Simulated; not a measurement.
# TbPb3, PBE: a self-consistent calculation at fixed positions

Program: an electronic-structure code (development build), plane waves with its own PAW datasets. The cell is a known structure type with other elements put in, at an estimated volume. It was generated, and needn't be a real material.

## Input

Lengths are in Å, energies in eV and positions fractional. Keys for the starting density, mixing and convergence are left out.

```yaml
crystal:
  lattice:
    - [4.782591, 0.0, 0.0]
    - [0.0, 4.782591, 0.0]
    - [0.0, 0.0, 4.782591]
  atoms:
    - { symbol: Tb, position: [0.0, 0.0, 0.0] }
    - { symbol: Pb, position: [0.0, 0.5, 0.5] }
    - { symbol: Pb, position: [0.5, 0.0, 0.5] }
    - { symbol: Pb, position: [0.5, 0.5, 0.0] }
kpoints:
  mp_grid: { grid: [4, 4, 4], shift: [0.0, 0.0, 0.0] }
magnetization:
  spin_polarized: false
scf:
  occupations: { method: fermi_dirac }
  lower_state_search: "off"
hamiltonian:
  pseudopotentials: { kind: paw }
  xc: pbe
basis:
  ecutwfc: 420
```

## Result

- Free energy: -45659.4175 eV per cell, -11414.8544 eV per atom (its zero depends on the PAW datasets)
- Energy extrapolated to zero smearing: -45659.0108 eV per cell
- Valence electrons: 61
- k-points at the start of the run: 10
- Spin: not polarised

Electrons near each atom are the smooth valence density's integral over a sphere (radii in Å: Tb 1.40, Pb 1.40). The spheres may overlap, only waves up to 11 Å⁻¹ are summed, and the values aren't ionic charges.

| Atom | Electrons |
|---|---|
| Tb 1 | 16.89 |
| Pb 2 | 12.07 |
| Pb 3 | 12.07 |
| Pb 4 | 12.07 |

Long-wave Fourier components of the smooth valence density, as its integral over the cell times exp(-iG·r), in electrons:

| h k l | d, Å | Re | Im |
|---|---|---|---|
| 0 0 1 | 4.783 | 4.54 | 0.00 |
| 0 1 0 | 4.783 | 4.54 | 0.00 |
| 1 0 0 | 4.783 | 4.54 | 0.00 |
| 0 1 1 | 3.382 | 4.22 | 0.00 |
| 0 1 -1 | 3.382 | 4.22 | 0.00 |
| 1 0 1 | 3.382 | 4.22 | 0.00 |
| 1 0 -1 | 3.382 | 4.22 | 0.00 |
| 1 1 0 | 3.382 | 4.22 | 0.00 |
| 1 -1 0 | 3.382 | 4.22 | 0.00 |
| 1 1 1 | 2.761 | 31.3 | 0.00 |
| 1 1 -1 | 2.761 | 31.3 | 0.00 |
| 1 -1 1 | 2.761 | 31.3 | 0.00 |
| 1 -1 -1 | 2.761 | 31.3 | 0.00 |
| 0 0 2 | 2.391 | 26.5 | 0.00 |

This state isn't known to be the ground state.
